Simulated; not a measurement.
# Ru4Al4Tb4, PBEsol: a self-consistent calculation at fixed positions

Program: an electronic-structure code (development build), plane waves with its own PAW datasets. The cell is a known structure type with other elements put in, then strained and with its atoms displaced. It was generated, and needn't be a real material.

## Input

Lengths are in Å, energies in eV and positions fractional. Keys for the starting density, mixing and convergence are left out.

```yaml
crystal:
  lattice:
    - [7.111812, -0.079371, 0.007989]
    - [-0.047517, 4.302543, 0.005823]
    - [0.008653, 0.010536, 7.880159]
  atoms:
    - { symbol: Ru, position: [0.796396, 0.254978, 0.391434] }
    - { symbol: Ru, position: [0.716539, 0.749466, 0.904646] }
    - { symbol: Ru, position: [0.28297, 0.250915, 0.108182] }
    - { symbol: Ru, position: [0.204782, 0.770949, 0.616863] }
    - { symbol: Al, position: [0.155604, 0.252979, 0.439183] }
    - { symbol: Al, position: [0.35184, 0.729621, 0.93745] }
    - { symbol: Al, position: [0.644872, 0.231356, 0.073471] }
    - { symbol: Al, position: [0.862252, 0.748203, 0.558996] }
    - { symbol: Tb, position: [0.489348, 0.731351, 0.326547] }
    - { symbol: Tb, position: [0.016664, 0.248566, 0.830082] }
    - { symbol: Tb, position: [0.987968, 0.773646, 0.177205] }
    - { symbol: Tb, position: [0.515296, 0.249103, 0.668036] }
kpoints:
  mp_grid: { grid: [3, 4, 3], shift: [0.5, 0.5, 0.0] }
magnetization:
  spin_polarized: false
scf:
  occupations: { method: fermi_dirac, width: 0.051 }
  lower_state_search: "off"
hamiltonian:
  pseudopotentials: { kind: paw }
  xc: pbesol
basis:
  ecutwfc: 420
```

## Result

- Free energy: -64696.5194 eV per cell, -5391.3766 eV per atom (its zero depends on the PAW datasets)
- Energy extrapolated to zero smearing: -64695.8659 eV per cell
- Valence electrons: 152
- k-points at the start of the run: 18
- Spin: not polarised

Electrons near each atom are the smooth valence density's integral over a sphere (radii in Å: Ru 1.40, Al 1.40, Tb 1.40). The spheres may overlap, only waves up to 11 Å⁻¹ are summed, and the values aren't ionic charges.

| Atom | Electrons |
|---|---|
| Ru 1 | 15.19 |
| Ru 2 | 15.14 |
| Ru 3 | 15.19 |
| Ru 4 | 15.20 |
| Al 5 | 2.24 |
| Al 6 | 2.23 |
| Al 7 | 2.24 |
| Al 8 | 2.27 |
| Tb 9 | 16.90 |
| Tb 10 | 16.92 |
| Tb 11 | 16.94 |
| Tb 12 | 16.89 |

Long-wave Fourier components of the smooth valence density, as its integral over the cell times exp(-iG·r), in electrons:

| h k l | d, Å | Re | Im |
|---|---|---|---|
| 0 0 1 | 7.880 | 0.62 | -1.21 |
| 1 0 0 | 7.111 | 2.22 | -0.22 |
| 1 0 1 | 5.285 | 16.6 | 0.04 |
| 1 0 -1 | 5.273 | 13.6 | -0.57 |
| 0 1 0 | 4.302 | 1.75 | -0.36 |
| 0 0 2 | 3.940 | -17.3 | -0.63 |
| 0 1 1 | 3.780 | 18.0 | 1.84 |
| 0 1 -1 | 3.771 | -16.5 | -0.08 |
| 1 -1 0 | 3.717 | 4.72 | -1.21 |
| 1 1 0 | 3.645 | 3.11 | -1.35 |
| 2 0 0 | 3.555 | 11.5 | -1.39 |
| 1 0 2 | 3.450 | -36.3 | 3.80 |
| 1 0 -2 | 3.443 | 34.3 | 1.39 |
| 1 -1 -1 | 3.364 | 30.0 | 6.07 |

This state isn't known to be the ground state.
